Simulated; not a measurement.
# Co, a composed functional: a self-consistent calculation at fixed positions

Program: an electronic-structure code (development build), plane waves with its own PAW datasets. The system is an isolated atom, molecule or cluster in a periodic box.

## Input

Lengths are in Å, energies in eV and positions fractional. Keys for the starting density, mixing and convergence are left out.

```yaml
crystal:
  lattice:
    - [11.930462, 0.0, 0.0]
    - [0.0, 9.162543, 0.0]
    - [0.0, 0.0, 10.224939]
  atoms:
    - { symbol: Co, position: [0.776812, 0.754889, 0.454653] }
kpoints:
  mp_grid: { grid: [1, 1, 1], shift: [0.0, 0.0, 0.0] }
magnetization:
  spin_polarized: false
scf:
  occupations: { method: fermi_dirac }
  lower_state_search: "off"
hamiltonian:
  pseudopotentials: { kind: paw }
  xc:
    exchange: { pbe: { weight: 1.0, kappa: 0.855, mu: 0.1274 } }
    correlation: pbe
basis:
  ecutwfc: 420
```

## Result

- Free energy: -5082.8209 eV per cell, -5082.8209 eV per atom (its zero depends on the PAW datasets)
- Energy extrapolated to zero smearing: -5082.4953 eV per cell
- Valence electrons: 17
- k-points at the start of the run: 1
- Spin: not polarised

Electrons near each atom are the smooth valence density's integral over a sphere (radii in Å: Co 1.39). The spheres may overlap, only waves up to 11 Å⁻¹ are summed, and the values aren't ionic charges.

| Atom | Electrons |
|---|---|
| Co 1 | 15.76 |

Long-wave Fourier components of the smooth valence density, as its integral over the cell times exp(-iG·r), in electrons:

| h k l | d, Å | Re | Im |
|---|---|---|---|
| 1 0 0 | 11.931 | 2.78 | 16.3 |
| 0 0 1 | 10.225 | -15.8 | -4.62 |
| 0 1 0 | 9.162 | 0.50 | 16.3 |
| 1 0 1 | 7.764 | 1.87 | -15.9 |
| 1 0 -1 | 7.764 | -7.03 | -14.4 |
| 1 1 0 | 7.267 | -15.6 | 3.15 |
| 1 -1 0 | 7.267 | 15.8 | -2.19 |
| 0 1 1 | 6.824 | 3.97 | -15.3 |
| 0 1 -1 | 6.824 | -4.91 | -15.0 |
| 2 0 0 | 5.965 | -14.6 | 5.12 |
| 1 1 1 | 5.923 | 15.4 | 1.32 |
| 1 1 -1 | 5.923 | 13.7 | -7.20 |
| 1 -1 1 | 5.923 | -15.3 | -2.27 |
| 1 -1 -1 | 5.923 | -14.1 | 6.35 |

This state isn't known to be the ground state.
